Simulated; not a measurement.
# Dy4Ni4Ga4, PBE: a self-consistent calculation at fixed positions

Program: an electronic-structure code (development build), plane waves with its own PAW datasets. The cell is a known structure type with other elements put in, then strained and with its atoms displaced. It was generated, and needn't be a real material.

## Input

Lengths are in Å, energies in eV and positions fractional. Keys for the starting density, mixing and convergence are left out.

```yaml
crystal:
  lattice:
    - [6.802219, -0.052422, 0.141216]
    - [-0.032904, 4.101227, 0.055007]
    - [0.151728, 0.094162, 7.463143]
  atoms:
    - { symbol: Dy, position: [0.030932, 0.285694, 0.190245] }
    - { symbol: Dy, position: [0.463024, 0.71982, 0.710038] }
    - { symbol: Dy, position: [0.513254, 0.246851, 0.296259] }
    - { symbol: Dy, position: [0.981786, 0.763577, 0.816821] }
    - { symbol: Ni, position: [0.776367, 0.279505, 0.563425] }
    - { symbol: Ni, position: [0.713977, 0.784381, 0.082804] }
    - { symbol: Ni, position: [0.30924, 0.261265, 0.916552] }
    - { symbol: Ni, position: [0.197697, 0.74358, 0.403623] }
    - { symbol: Ga, position: [0.174218, 0.211556, 0.559739] }
    - { symbol: Ga, position: [0.318601, 0.767677, 0.086057] }
    - { symbol: Ga, position: [0.684534, 0.248949, 0.947472] }
    - { symbol: Ga, position: [0.796027, 0.714381, 0.438881] }
kpoints:
  mp_grid: { grid: [3, 5, 3], shift: [0.0, 0.5, 0.5] }
magnetization:
  spin_polarized: false
scf:
  occupations: { method: fermi_dirac }
  lower_state_search: "off"
hamiltonian:
  pseudopotentials: { kind: paw }
  xc: pbe
basis:
  ecutwfc: 420
```

## Result

- Free energy: -80903.2424 eV per cell, -6741.9369 eV per atom (its zero depends on the PAW datasets)
- Energy extrapolated to zero smearing: -80901.7402 eV per cell
- Valence electrons: 204
- k-points at the start of the run: 23
- Spin: not polarised

Electrons near each atom are the smooth valence density's integral over a sphere (radii in Å: Dy 1.40, Ni 1.38, Ga 1.40). The spheres may overlap, only waves up to 11 Å⁻¹ are summed, and the values aren't ionic charges.

| Atom | Electrons |
|---|---|
| Dy 1 | 18.05 |
| Dy 2 | 18.02 |
| Dy 3 | 18.04 |
| Dy 4 | 18.03 |
| Ni 5 | 17.95 |
| Ni 6 | 17.90 |
| Ni 7 | 17.82 |
| Ni 8 | 17.80 |
| Ga 9 | 12.28 |
| Ga 10 | 12.40 |
| Ga 11 | 12.44 |
| Ga 12 | 12.61 |

Long-wave Fourier components of the smooth valence density, as its integral over the cell times exp(-iG·r), in electrons:

| h k l | d, Å | Re | Im |
|---|---|---|---|
| 0 0 1 | 7.456 | 3.54 | -5.59 |
| 1 0 0 | 6.797 | -2.51 | -1.73 |
| 1 0 1 | 5.130 | -9.77 | -2.37 |
| 1 0 -1 | 4.923 | -9.54 | 0.29 |
| 0 1 0 | 4.100 | -4.51 | -0.07 |
| 0 0 2 | 3.728 | 13.0 | 2.65 |
| 0 1 1 | 3.634 | -3.46 | 0.91 |
| 0 1 -1 | 3.553 | 14.5 | 1.85 |
| 1 -1 0 | 3.537 | -1.39 | -5.57 |
| 1 1 0 | 3.485 | 0.29 | 1.82 |
| 2 0 0 | 3.399 | -23.5 | -1.23 |
| 1 0 2 | 3.327 | 19.4 | 12.3 |
| 1 0 -2 | 3.213 | -12.4 | 10.4 |
| 1 1 1 | 3.212 | -18.0 | 17.2 |

This state isn't known to be the ground state.
